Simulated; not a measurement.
# Gd4Ni4, r2SCAN: a self-consistent calculation at fixed positions

Program: an electronic-structure code (development build), plane waves with its own PAW datasets. The cell is a slab in vacuum. It was generated, and needn't be a real material.

## Input

Lengths are in Å, energies in eV and positions fractional. Keys for the starting density, mixing and convergence are left out.

```yaml
crystal:
  lattice:
    - [5.726768, 0.0, 0.0]
    - [2.003573, -6.82233, 0.0]
    - [0.0, 0.0, 19.91111448]
  atoms:
    - { symbol: Gd, position: [0.30043, 0.379571, 0.42689725], spin: 7.0 }
    - { symbol: Gd, position: [0.780953, 0.636309, 0.54282743], spin: 7.0 }
    - { symbol: Gd, position: [0.172761, 0.885162, 0.46578992], spin: 7.0 }
    - { symbol: Gd, position: [0.619512, 0.174082, 0.57310275], spin: 7.0 }
    - { symbol: Ni, position: [0.652345, 0.983409, 0.43886148], spin: 2.0 }
    - { symbol: Ni, position: [0.124075, 0.244094, 0.56029309], spin: 2.0 }
    - { symbol: Ni, position: [0.815757, 0.297023, 0.44571909], spin: 2.0 }
    - { symbol: Ni, position: [0.285057, 0.551078, 0.563219], spin: 2.0 }
kpoints:
  mp_grid: { grid: [4, 3, 1], shift: [0.0, 0.5, 0.0] }
magnetization:
  spin_polarized: true
scf:
  occupations: { method: fermi_dirac }
hamiltonian:
  pseudopotentials: { kind: paw }
  xc: r2scan
efield:
  axis: 3
  dipole_correction: true
basis:
  ecutwfc: 500
```

## Result

- Free energy: -60761.2085 eV per cell, -7595.1511 eV per atom (its zero depends on the PAW datasets)
- Energy extrapolated to zero smearing: -60761.0821 eV per cell
- Valence electrons: 144
- k-points at the start of the run: 7
- Spin: collinear
- Total spin moment of the cell: about 30.2 μB

Electrons near each atom are the smooth valence density's integral over a sphere (radii in Å: Gd 1.40, Ni 1.38). The spheres may overlap, only waves up to 11 Å⁻¹ are summed, and the values aren't ionic charges. The spin moments are the program's own, from other spheres that don't overlap.

| Atom | Electrons | Spin moment, μB |
|---|---|---|
| Gd 1 | 15.62 | 7.23 |
| Gd 2 | 15.62 | 7.21 |
| Gd 3 | 15.61 | 7.26 |
| Gd 4 | 15.65 | 7.16 |
| Ni 5 | 17.34 | -0.37 |
| Ni 6 | 17.39 | -0.27 |
| Ni 7 | 17.36 | -0.32 |
| Ni 8 | 17.44 | -0.28 |

Long-wave Fourier components of the smooth valence density, as its integral over the cell times exp(-iG·r), in electrons:

| h k l | d, Å | Re | Im |
|---|---|---|---|
| 0 0 1 | 19.911 | -133 | 1.78 |
| 0 0 2 | 9.956 | 102 | -2.93 |
| 0 1 0 | 6.822 | -6.25 | -28.6 |
| 0 0 3 | 6.637 | -58.8 | 3.05 |
| 0 1 1 | 6.454 | 5.32 | 17.2 |
| 0 1 -1 | 6.454 | 5.51 | 32.7 |
| 0 1 2 | 5.628 | -2.74 | -0.29 |
| 0 1 -2 | 5.628 | -3.55 | -30.1 |
| 1 0 0 | 5.495 | -0.29 | -1.63 |
| 1 0 1 | 5.297 | 3.14 | 2.15 |
| 1 0 -1 | 5.297 | -4.66 | 0.24 |
| 1 1 0 | 5.027 | -2.17 | 17.8 |
| 0 0 4 | 4.978 | 13.5 | -2.07 |
| 1 1 1 | 4.874 | 2.13 | -17.5 |

This state isn't known to be the ground state.
